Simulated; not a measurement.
# Os, a composed functional: a self-consistent calculation at fixed positions

Program: an electronic-structure code (development build), plane waves with its own PAW datasets. The cell is a known structure type with other elements put in, at an estimated volume. It was generated, and needn't be a real material.

## Input

Lengths are in Å, energies in eV and positions fractional. Keys for the starting density, mixing and convergence are left out.

```yaml
crystal:
  lattice:
    - [-1.579211, 1.579211, 1.579211]
    - [1.579211, -1.579211, 1.579211]
    - [1.579211, 1.579211, -1.579211]
  atoms:
    - { symbol: Os, position: [0.0, 0.0, 0.0] }
kpoints:
  mp_grid: { grid: [5, 5, 5], shift: [0, 0, 0] }
magnetization:
  spin_polarized: false
scf:
  occupations: { method: fermi_dirac }
hamiltonian:
  pseudopotentials: { kind: paw }
  xc:
    exchange: pbe
    correlation: pbe
    exx: { coeff: 0.155, omega: 0.279 }
basis:
  ecutwfc: 420
```

## Result

The hybrid ran on the mesh above. Its free energy and density were then corrected to a 8×8×8 mesh, by adding the change that a PBE run showed between the two meshes.

- Free energy: -11384.2964 eV per cell, -11384.2964 eV per atom (its zero depends on the PAW datasets)
- Valence electrons: 16
- k-points at the start of the run: 10
- Spin: not polarised

Electrons near each atom are the smooth valence density's integral over a sphere (radii in Å: Os 1.40). The spheres may overlap, only waves up to 11 Å⁻¹ are summed, and the values aren't ionic charges.

| Atom | Electrons |
|---|---|
| Os 1 | 14.81 |

Long-wave Fourier components of the smooth valence density, as its integral over the cell times exp(-iG·r), in electrons:

| h k l | d, Å | Re | Im |
|---|---|---|---|
| 0 0 1 | 2.233 | 6.11 | 0.00 |
| 0 1 0 | 2.233 | 6.11 | 0.00 |
| 0 1 -1 | 2.233 | 6.11 | 0.00 |
| 1 0 0 | 2.233 | 6.11 | 0.00 |
| 1 0 -1 | 2.233 | 6.11 | 0.00 |
| 1 -1 0 | 2.233 | 6.11 | 0.00 |
| 1 1 -1 | 1.579 | 2.96 | 0.00 |
| 1 -1 1 | 1.579 | 2.96 | 0.00 |
| 1 -1 -1 | 1.579 | 2.96 | 0.00 |
| 0 1 1 | 1.289 | 1.54 | 0.00 |
| 0 1 -2 | 1.289 | 1.54 | 0.00 |
| 0 2 -1 | 1.289 | 1.54 | 0.00 |
| 1 0 1 | 1.289 | 1.54 | 0.00 |
| 1 0 -2 | 1.289 | 1.54 | 0.00 |

This state isn't known to be the ground state.
